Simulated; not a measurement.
# Cu10Sm2, PBE: a self-consistent calculation at fixed positions

Program: an electronic-structure code (development build), plane waves with its own PAW datasets. The cell is a slab in vacuum. It was generated, and needn't be a real material.

## Input

Lengths are in Å, energies in eV and positions fractional. Keys for the starting density, mixing and convergence are left out.

```yaml
crystal:
  lattice:
    - [4.099582, 0.0, 0.0]
    - [0.085016, -4.911911, 0.0]
    - [0.0, 0.0, 18.999477]
  atoms:
    - { symbol: Cu, position: [0.97413, 0.749186, 0.208906] }
    - { symbol: Cu, position: [0.978259, 0.225118, 0.434801] }
    - { symbol: Cu, position: [0.005561, 0.79209, 0.052764] }
    - { symbol: Cu, position: [0.999548, 0.242967, 0.285905] }
    - { symbol: Cu, position: [0.497172, 0.539109, 0.016182] }
    - { symbol: Cu, position: [0.501213, 0.988913, 0.245574] }
    - { symbol: Cu, position: [0.505503, 0.025461, 0.015996] }
    - { symbol: Cu, position: [0.489669, 0.487219, 0.246826] }
    - { symbol: Cu, position: [0.488191, 0.763822, 0.131987] }
    - { symbol: Cu, position: [0.451759, 0.225902, 0.362537] }
    - { symbol: Sm, position: [0.984132, 0.269745, 0.134517] }
    - { symbol: Sm, position: [0.966032, 0.713094, 0.356714] }
kpoints:
  mp_grid: { grid: [5, 4, 1], shift: [0.0, 0.5, 0.0] }
magnetization:
  spin_polarized: false
scf:
  occupations: { method: fermi_dirac }
  lower_state_search: "off"
hamiltonian:
  pseudopotentials: { kind: paw }
  xc: pbe
basis:
  ecutwfc: 420
```

## Result

- Free energy: -82729.4712 eV per cell, -6894.1226 eV per atom (its zero depends on the PAW datasets)
- Energy extrapolated to zero smearing: -82728.5587 eV per cell
- Valence electrons: 222
- k-points at the start of the run: 10
- Spin: not polarised

Electrons near each atom are the smooth valence density's integral over a sphere (radii in Å: Cu 1.40, Sm 1.40). The spheres may overlap, only waves up to 11 Å⁻¹ are summed, and the values aren't ionic charges.

| Atom | Electrons |
|---|---|
| Cu 1 | 18.85 |
| Cu 2 | 18.35 |
| Cu 3 | 18.67 |
| Cu 4 | 18.85 |
| Cu 5 | 18.48 |
| Cu 6 | 18.88 |
| Cu 7 | 18.49 |
| Cu 8 | 18.86 |
| Cu 9 | 18.79 |
| Cu 10 | 18.66 |
| Sm 11 | 13.75 |
| Sm 12 | 13.77 |

Long-wave Fourier components of the smooth valence density, as its integral over the cell times exp(-iG·r), in electrons:

| h k l | d, Å | Re | Im |
|---|---|---|---|
| 0 0 1 | 19.000 | 40.7 | -144 |
| 0 0 2 | 9.500 | -15.9 | -8.54 |
| 0 0 3 | 6.333 | 36.0 | -13.7 |
| 0 1 0 | 4.912 | 7.80 | 0.63 |
| 0 1 1 | 4.756 | 0.50 | 44.5 |
| 0 1 -1 | 4.756 | 3.63 | 50.3 |
| 0 0 4 | 4.750 | 31.6 | -13.2 |
| 0 1 2 | 4.363 | 53.3 | 2.44 |
| 0 1 -2 | 4.363 | -43.0 | 4.09 |
| 1 0 0 | 4.099 | -10.3 | 1.03 |
| 1 0 1 | 4.007 | -31.6 | -0.12 |
| 1 0 -1 | 4.007 | -32.5 | 0.13 |
| 0 1 3 | 3.881 | 1.04 | -20.2 |
| 0 1 -3 | 3.881 | 2.29 | -8.64 |

This state isn't known to be the ground state.
